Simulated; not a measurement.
# Be3Se3, a composed functional: a self-consistent calculation at fixed positions

Program: an electronic-structure code (development build), plane waves with its own PAW datasets. The cell is a slab in vacuum. It was generated, and needn't be a real material.

## Input

Lengths are in Å, energies in eV and positions fractional. Keys for the starting density, mixing and convergence are left out.

```yaml
crystal:
  lattice:
    - [3.544647, 0.0, 0.0]
    - [1.776083, 3.109846, 0.0]
    - [0.0, 0.0, 23.92761387]
  atoms:
    - { symbol: Be, position: [0.241576, 0.094816, 0.3552381] }
    - { symbol: Be, position: [0.467368, 0.45418, 0.47836536] }
    - { symbol: Be, position: [0.732527, 0.844472, 0.60339604] }
    - { symbol: Se, position: [0.465326, 0.427911, 0.38879003] }
    - { symbol: Se, position: [0.704874, 0.894217, 0.52262816] }
    - { symbol: Se, position: [0.109557, 0.123268, 0.6447619] }
kpoints:
  mp_grid: { grid: [6, 6, 1], shift: [0.0, 0.5, 0.0] }
magnetization:
  spin_polarized: false
scf:
  occupations: { method: fermi_dirac }
  lower_state_search: "off"
hamiltonian:
  pseudopotentials: { kind: paw }
  xc:
    exchange: { pbe: { weight: 1.0, kappa: 1.014, mu: 0.2077 } }
    correlation: pbesol
efield:
  axis: 3
  dipole_correction: true
basis:
  ecutwfc: 420
```

## Result

- Free energy: -16695.6248 eV per cell, -2782.6041 eV per atom (its zero depends on the PAW datasets)
- Energy extrapolated to zero smearing: -16695.5827 eV per cell
- Valence electrons: 54
- k-points at the start of the run: 18
- Spin: not polarised

Electrons near each atom are the smooth valence density's integral over a sphere (radii in Å: Be 1.31, Se 1.40). The spheres may overlap, only waves up to 11 Å⁻¹ are summed, and the values aren't ionic charges.

| Atom | Electrons |
|---|---|
| Be 1 | 2.10 |
| Be 2 | 2.14 |
| Be 3 | 2.45 |
| Se 4 | 15.37 |
| Se 5 | 15.35 |
| Se 6 | 15.03 |

Long-wave Fourier components of the smooth valence density, as its integral over the cell times exp(-iG·r), in electrons:

| h k l | d, Å | Re | Im |
|---|---|---|---|
| 0 0 1 | 23.928 | -42.3 | 3.99 |
| 0 0 2 | 11.964 | 15.6 | -3.68 |
| 0 0 3 | 7.976 | 8.17 | -0.50 |
| 0 0 4 | 5.982 | -15.2 | 3.31 |
| 0 0 5 | 4.785 | 5.14 | 0.45 |
| 0 0 6 | 3.988 | 11.2 | -10.6 |
| 0 0 7 | 3.418 | -21.3 | 21.1 |
| 0 1 0 | 3.110 | 7.00 | -5.80 |
| 0 1 1 | 3.084 | -4.45 | 15.6 |
| 0 1 -1 | 3.084 | -7.41 | -12.2 |
| 1 1 0 | 3.081 | 0.57 | 2.52 |
| 1 0 0 | 3.078 | -6.00 | 1.16 |
| 1 1 1 | 3.056 | 13.4 | -11.2 |
| 1 1 -1 | 3.056 | -10.1 | 0.93 |

This state isn't known to be the ground state.
